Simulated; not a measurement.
# BaAlGeH, r2SCAN: a self-consistent calculation at fixed positions

Program: an electronic-structure code (development build), plane waves with its own PAW datasets. The cell is strained, with displaced atoms. It was generated, and needn't be a real material.

## Input

Lengths are in Å, energies in eV and positions fractional. Keys for the starting density, mixing and convergence are left out.

```yaml
crystal:
  lattice:
    - [2.281413, 3.880334, 0.007631]
    - [-2.146155, 3.802242, 0.070751]
    - [-0.075776, 0.054328, 5.456263]
  atoms:
    - { symbol: Ba, position: [0.059141, 0.006457, 0.988559] }
    - { symbol: Al, position: [0.773986, 0.597787, 0.533352] }
    - { symbol: Ge, position: [0.336654, 0.341871, 0.454119] }
    - { symbol: H, position: [0.687072, 0.704244, 0.888346] }
kpoints:
  mp_grid: { grid: [5, 5, 4], shift: [0.0, 0.5, 0.0] }
magnetization:
  spin_polarized: false
scf:
  occupations: { method: fermi_dirac, width: 0.0327 }
  lower_state_search: "off"
hamiltonian:
  pseudopotentials: { kind: paw }
  xc: r2scan
basis:
  ecutwfc: 500
```

## Result

- Free energy: -10825.3753 eV per cell, -2706.3438 eV per atom (its zero depends on the PAW datasets)
- Energy extrapolated to zero smearing: -10825.3753 eV per cell
- Valence electrons: 28
- k-points at the start of the run: 51
- Spin: not polarised

Electrons near each atom are the smooth valence density's integral over a sphere (radii in Å: Ba 1.40, Al 1.40, Ge 1.40, H 0.66). The spheres may overlap, only waves up to 11 Å⁻¹ are summed, and the values aren't ionic charges.

| Atom | Electrons |
|---|---|
| Ba 1 | 7.35 |
| Al 2 | 2.04 |
| Ge 3 | 13.06 |
| H 4 | 0.66 |

Long-wave Fourier components of the smooth valence density, as its integral over the cell times exp(-iG·r), in electrons:

| h k l | d, Å | Re | Im |
|---|---|---|---|
| 0 0 1 | 5.454 | -6.10 | -2.05 |
| 1 0 0 | 3.894 | -1.29 | -9.54 |
| 1 1 0 | 3.839 | -1.72 | 6.72 |
| 0 1 0 | 3.776 | -2.24 | -7.98 |
| 1 0 -1 | 3.191 | 11.2 | 5.35 |
| 1 1 1 | 3.171 | 10.7 | -9.15 |
| 0 1 1 | 3.156 | 6.30 | 9.72 |
| 1 0 1 | 3.147 | 5.15 | 8.46 |
| 1 1 -1 | 3.109 | 4.28 | -11.0 |
| 0 1 -1 | 3.055 | 11.7 | 6.49 |
| 0 0 2 | 2.727 | 10.7 | 5.96 |
| 2 1 0 | 2.250 | 9.42 | -2.07 |
| 1 0 -2 | 2.249 | -5.12 | -3.92 |
| 0 1 2 | 2.248 | 1.04 | -7.82 |

This state isn't known to be the ground state.
